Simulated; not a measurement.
# SnSe4Cu6ZnP8, PBE: a self-consistent calculation at fixed positions

Program: an electronic-structure code (development build), plane waves with its own PAW datasets. The cell is a stack of two films. It was generated, and needn't be a real material.

## Input

Lengths are in Å, energies in eV and positions fractional. Keys for the starting density, mixing and convergence are left out.

```yaml
crystal:
  lattice:
    - [5.32393, -0.002584, 0.004138]
    - [0.002829, -5.83758, 0.003022]
    - [0.010297, -0.00687, 13.289378]
  atoms:
    - { symbol: Sn, position: [0.5258, 0.923012, 0.28789] }
    - { symbol: Se, position: [0.796988, 0.1903, 0.412017] }
    - { symbol: Se, position: [0.786073, 0.65901, 0.166798] }
    - { symbol: Se, position: [0.27757, 0.674304, 0.407114] }
    - { symbol: Se, position: [0.270094, 0.18681, 0.170675] }
    - { symbol: Cu, position: [0.026637, 0.929427, 0.05792] }
    - { symbol: Cu, position: [0.52189, 0.441605, 0.056557] }
    - { symbol: Zn, position: [0.015565, 0.434716, 0.294138] }
    - { symbol: P, position: [0.361391, 0.057819, 0.654347] }
    - { symbol: P, position: [0.862818, 0.084064, 0.825347] }
    - { symbol: P, position: [0.136634, 0.328835, 0.577411] }
    - { symbol: P, position: [0.63362, 0.808289, 0.90342] }
    - { symbol: Cu, position: [0.70938, 0.884878, 0.579624] }
    - { symbol: Cu, position: [0.213376, 0.264731, 0.909974] }
    - { symbol: Cu, position: [0.790348, 0.501905, 0.659984] }
    - { symbol: Cu, position: [0.282307, 0.638891, 0.822312] }
    - { symbol: P, position: [0.02916, 0.841807, 0.715935] }
    - { symbol: P, position: [0.532474, 0.305433, 0.761517] }
    - { symbol: P, position: [0.467553, 0.544689, 0.519245] }
    - { symbol: P, position: [0.979028, 0.596928, 0.961831] }
kpoints:
  mp_grid: { grid: [4, 3, 2], shift: [0.5, 0.5, 0.5] }
magnetization:
  spin_polarized: false
scf:
  occupations: { method: fermi_dirac }
  lower_state_search: "off"
hamiltonian:
  pseudopotentials: { kind: paw }
  xc: pbe
basis:
  ecutwfc: 420
```

## Result

- Free energy: -77013.5463 eV per cell, -3850.6773 eV per atom (its zero depends on the PAW datasets)
- Energy extrapolated to zero smearing: -77013.4406 eV per cell
- Valence electrons: 244
- k-points at the start of the run: 12
- Spin: not polarised

Electrons near each atom are the smooth valence density's integral over a sphere (radii in Å: Sn 1.40, Se 1.40, Cu 1.40, Zn 1.40, P 1.39). The spheres may overlap, only waves up to 11 Å⁻¹ are summed, and the values aren't ionic charges.

| Atom | Electrons |
|---|---|
| Sn 1 | 12.29 |
| Se 2 | 14.92 |
| Se 3 | 15.07 |
| Se 4 | 15.50 |
| Se 5 | 15.06 |
| Cu 6 | 18.37 |
| Cu 7 | 18.25 |
| Zn 8 | 11.30 |
| P 9 | 4.75 |
| P 10 | 4.67 |
| P 11 | 4.56 |
| P 12 | 4.48 |
| Cu 13 | 18.44 |
| Cu 14 | 18.40 |
| Cu 15 | 18.67 |
| Cu 16 | 18.66 |
| P 17 | 4.72 |
| P 18 | 4.70 |
| P 19 | 5.03 |
| P 20 | 4.45 |

Long-wave Fourier components of the smooth valence density, as its integral over the cell times exp(-iG·r), in electrons:

| h k l | d, Å | Re | Im |
|---|---|---|---|
| 0 0 1 | 13.289 | 13.6 | -5.93 |
| 0 0 2 | 6.645 | 2.19 | -11.7 |
| 0 1 0 | 5.838 | -20.3 | 8.21 |
| 0 1 1 | 5.347 | -12.6 | -23.8 |
| 0 1 -1 | 5.343 | -0.79 | 0.40 |
| 1 0 0 | 5.324 | 2.65 | -0.81 |
| 1 0 1 | 4.945 | 7.48 | -37.1 |
| 1 0 -1 | 4.939 | 4.97 | -36.1 |
| 0 0 3 | 4.430 | 3.58 | -3.99 |
| 0 1 2 | 4.388 | 21.6 | -9.90 |
| 0 1 -2 | 4.383 | -0.12 | -0.80 |
| 1 0 2 | 4.158 | 46.8 | 5.16 |
| 1 0 -2 | 4.152 | -46.2 | 2.32 |
| 1 1 0 | 3.936 | -7.43 | 1.35 |

This state isn't known to be the ground state.
